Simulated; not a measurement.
# Be2K2F8PbCl, PBE: a self-consistent calculation at fixed positions

Program: an electronic-structure code (development build), plane waves with its own PAW datasets. The cell is a crystal's, with a point defect. It was generated, and needn't be a real material.

## Input

Lengths are in Å, energies in eV and positions fractional. Keys for the starting density, mixing and convergence are left out.

```yaml
crystal:
  lattice:
    - [5.721755, 0.062746, 0.070529]
    - [-2.806538, 5.002765, 0.087396]
    - [-2.754414, 1.824093, 7.153857]
  atoms:
    - { symbol: Be, position: [0.409823, 0.605298, 0.214321] }
    - { symbol: Be, position: [0.593304, 0.401597, 0.780735] }
    - { symbol: K, position: [0.199944, 0.791835, 0.609505] }
    - { symbol: K, position: [0.797026, 0.207654, 0.376123] }
    - { symbol: F, position: [0.330158, 0.661843, 0.00335] }
    - { symbol: F, position: [0.663524, 0.329696, 0.020414] }
    - { symbol: Pb, position: [0.00093, 0.006527, 0.00562] }
    - { symbol: F, position: [0.277516, 0.738564, 0.301317] }
    - { symbol: F, position: [0.272559, 0.283042, 0.286396] }
    - { symbol: F, position: [0.730127, 0.734532, 0.287507] }
    - { symbol: F, position: [0.714306, 0.262624, 0.70583] }
    - { symbol: F, position: [0.260771, 0.273498, 0.705852] }
    - { symbol: F, position: [0.722459, 0.730921, 0.70363] }
    - { symbol: Cl, position: [0.406386, 0.395988, 0.053184] }
kpoints:
  mp_grid: { grid: [4, 4, 3], shift: [0.0, 0.0, 0.0] }
magnetization:
  spin_polarized: false
scf:
  occupations: { method: methfessel_paxton, width: 0.0643 }
  lower_state_search: "off"
hamiltonian:
  pseudopotentials: { kind: paw }
  xc: pbe
total_charge: -2
basis:
  ecutwfc: 420
```

## Result

- Free energy: -22704.0981 eV per cell, -1621.7213 eV per atom (its zero depends on the PAW datasets)
- Energy extrapolated to zero smearing: -22704.0980 eV per cell
- Valence electrons: 101
- k-points at the start of the run: 26
- Spin: not polarised

Electrons near each atom are the smooth valence density's integral over a sphere (radii in Å: Be 1.31, K 1.40, F 0.96, Pb 1.40, Cl 1.28). The spheres may overlap, only waves up to 11 Å⁻¹ are summed, and the values aren't ionic charges.

| Atom | Electrons |
|---|---|
| Be 1 | 5.42 |
| Be 2 | 4.22 |
| K 3 | 7.85 |
| K 4 | 7.88 |
| F 5 | 6.96 |
| F 6 | 6.84 |
| Pb 7 | 12.18 |
| F 8 | 6.73 |
| F 9 | 6.84 |
| F 10 | 6.76 |
| F 11 | 6.75 |
| F 12 | 6.74 |
| F 13 | 6.75 |
| Cl 14 | 7.43 |

Long-wave Fourier components of the smooth valence density, as its integral over the cell times exp(-iG·r), in electrons:

| h k l | d, Å | Re | Im |
|---|---|---|---|
| 0 0 1 | 7.140 | 9.81 | -4.09 |
| 1 0 0 | 4.935 | -3.64 | -3.23 |
| 0 1 0 | 4.843 | -2.78 | -3.76 |
| 1 -1 -1 | 4.806 | 5.76 | 1.33 |
| 0 1 1 | 4.640 | 1.71 | -2.93 |
| 1 -1 0 | 4.471 | 11.9 | 1.01 |
| 1 0 -1 | 4.466 | 3.12 | -3.70 |
| 1 0 1 | 3.747 | -6.33 | -0.80 |
| 1 -1 -2 | 3.632 | 2.38 | 3.02 |
| 0 1 -1 | 3.580 | -4.84 | -5.01 |
| 0 0 2 | 3.570 | -6.63 | -5.59 |
| 0 1 2 | 3.343 | 6.55 | 1.24 |
| 1 -1 1 | 3.228 | 17.2 | -0.90 |
| 1 0 -2 | 3.187 | 9.72 | -5.31 |

This state isn't known to be the ground state.
